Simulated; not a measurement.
# PbF2, r2SCAN: a self-consistent calculation at fixed positions

Program: an electronic-structure code (development build), plane waves with its own PAW datasets. The cell is disordered. It was generated, and needn't be a real material.

## Input

Lengths are in Å, energies in eV and positions fractional. Keys for the starting density, mixing and convergence are left out.

```yaml
crystal:
  lattice:
    - [3.018134, -0.073194, 0.200749]
    - [0.772322, 3.43947, 0.560243]
    - [-0.46076, 0.078513, 5.245041]
  atoms:
    - { symbol: Pb, position: [0.512425, 0.485136, 0.818372] }
    - { symbol: F, position: [0.873757, 0.003689, 0.494597] }
    - { symbol: F, position: [0.26972, 0.662303, 0.282064] }
kpoints:
  mp_grid: { grid: [6, 5, 4], shift: [0.5, 0.5, 0.0] }
magnetization:
  spin_polarized: false
scf:
  occupations: { method: gaussian, width: 0.0274 }
  lower_state_search: "off"
hamiltonian:
  pseudopotentials: { kind: paw }
  xc: r2scan
basis:
  ecutwfc: 500
```

## Result

- Free energy: -13537.8259 eV per cell, -4512.6086 eV per atom (its zero depends on the PAW datasets)
- Energy extrapolated to zero smearing: -13537.8255 eV per cell
- Valence electrons: 28
- k-points at the start of the run: 60
- Spin: not polarised

Electrons near each atom are the smooth valence density's integral over a sphere (radii in Å: Pb 1.40, F 0.96). The spheres may overlap, only waves up to 11 Å⁻¹ are summed, and the values aren't ionic charges.

| Atom | Electrons |
|---|---|
| Pb 1 | 11.72 |
| F 2 | 6.57 |
| F 3 | 6.58 |

Long-wave Fourier components of the smooth valence density, as its integral over the cell times exp(-iG·r), in electrons:

| h k l | d, Å | Re | Im |
|---|---|---|---|
| 0 0 1 | 5.197 | -3.42 | 3.02 |
| 0 1 0 | 3.450 | -5.64 | 4.05 |
| 0 1 1 | 3.112 | -2.89 | -5.32 |
| 1 0 0 | 2.958 | -4.13 | -0.96 |
| 0 1 -1 | 2.684 | -12.3 | 2.54 |
| 1 0 -1 | 2.633 | -0.78 | 2.83 |
| 0 0 2 | 2.599 | -3.86 | 7.11 |
| 1 1 0 | 2.521 | 14.0 | 5.53 |
| 1 0 1 | 2.513 | -10.9 | -7.32 |
| 1 1 1 | 2.333 | 0.07 | -2.67 |
| 0 1 2 | 2.256 | 9.01 | -8.03 |
| 1 1 -1 | 2.208 | -3.51 | -4.01 |
| 1 -1 0 | 2.045 | 4.03 | 4.70 |
| 1 0 -2 | 2.007 | 4.93 | 9.56 |

This state isn't known to be the ground state.
